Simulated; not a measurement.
# Ir4Zn4Si4, r2SCAN +U: a self-consistent calculation at fixed positions

Program: an electronic-structure code (development build), plane waves with its own PAW datasets. The cell is a known structure type with other elements put in, then strained and with its atoms displaced. It was generated, and needn't be a real material.

## Input

Lengths are in Å, energies in eV and positions fractional. Keys for the starting density, mixing and convergence are left out.

```yaml
crystal:
  lattice:
    - [6.325362, -0.020229, 0.00805]
    - [-0.012722, 4.008188, 0.004653]
    - [0.00909, 0.008354, 7.154271]
  atoms:
    - { symbol: Ir, position: [0.34292, 0.249933, 0.426738] }
    - { symbol: Ir, position: [0.161551, 0.776792, 0.946461] }
    - { symbol: Ir, position: [0.837515, 0.257229, 0.075219] }
    - { symbol: Ir, position: [0.660666, 0.740692, 0.563396] }
    - { symbol: Zn, position: [0.982994, 0.25128, 0.684115] }
    - { symbol: Zn, position: [0.500381, 0.745713, 0.184044] }
    - { symbol: Zn, position: [0.506931, 0.215071, 0.812432] }
    - { symbol: Zn, position: [0.039837, 0.747429, 0.308955] }
    - { symbol: Si, position: [0.22528, 0.267904, 0.108533] }
    - { symbol: Si, position: [0.305445, 0.709132, 0.616046] }
    - { symbol: Si, position: [0.714363, 0.275394, 0.382384] }
    - { symbol: Si, position: [0.821372, 0.731251, 0.867221] }
kpoints:
  mp_grid: { grid: [3, 5, 3], shift: [0.0, 0.5, 0.5] }
magnetization:
  spin_polarized: false
scf:
  occupations: { method: fermi_dirac }
  lower_state_search: "off"
hamiltonian:
  pseudopotentials: { kind: paw }
  xc: r2scan
  hubbard:
    projectors: all-electron-ortho-atomic
    sites: [{ species: Zn, l: d, u_eff: 9.58 }]
basis:
  ecutwfc: 500
```

## Result

- Free energy: -63657.0438 eV per cell, -5304.7537 eV per atom (its zero depends on the PAW datasets)
- Energy extrapolated to zero smearing: -63656.9646 eV per cell
- Valence electrons: 132
- k-points at the start of the run: 23
- Spin: not polarised

Electrons near each atom are the smooth valence density's integral over a sphere (radii in Å: Ir 1.40, Zn 1.40, Si 1.40). The spheres may overlap, only waves up to 11 Å⁻¹ are summed, and the values aren't ionic charges.

| Atom | Electrons |
|---|---|
| Ir 1 | 16.27 |
| Ir 2 | 16.38 |
| Ir 3 | 16.17 |
| Ir 4 | 16.33 |
| Zn 5 | 11.20 |
| Zn 6 | 11.22 |
| Zn 7 | 11.17 |
| Zn 8 | 11.22 |
| Si 9 | 3.97 |
| Si 10 | 3.89 |
| Si 11 | 3.98 |
| Si 12 | 3.98 |

Eigenvalues of the Hubbard occupation matrices (for one spin):

- Zn 5 3d: 1.00 1.00 1.00 1.00 1.00
- Zn 6 3d: 1.00 1.00 1.00 1.00 1.00
- Zn 7 3d: 1.00 1.00 1.00 1.00 1.00
- Zn 8 3d: 1.00 1.00 1.00 1.00 1.00

Long-wave Fourier components of the smooth valence density, as its integral over the cell times exp(-iG·r), in electrons:

| h k l | d, Å | Re | Im |
|---|---|---|---|
| 0 0 1 | 7.154 | 0.38 | -2.57 |
| 1 0 0 | 6.325 | -0.82 | -0.95 |
| 1 0 1 | 4.745 | 8.65 | -0.80 |
| 1 0 -1 | 4.733 | 17.0 | -0.78 |
| 0 1 0 | 4.008 | 1.12 | 0.01 |
| 0 0 2 | 3.577 | 5.72 | -2.07 |
| 0 1 1 | 3.500 | 13.7 | 3.34 |
| 0 1 -1 | 3.493 | -7.84 | -1.93 |
| 1 -1 0 | 3.395 | -4.42 | -2.37 |
| 1 1 0 | 3.376 | 2.88 | -2.35 |
| 2 0 0 | 3.163 | 11.3 | -2.18 |
| 1 0 2 | 3.117 | 23.3 | -2.05 |
| 1 0 -2 | 3.110 | -23.3 | 1.00 |
| 1 -1 -1 | 3.068 | -27.7 | -2.28 |

This state isn't known to be the ground state.
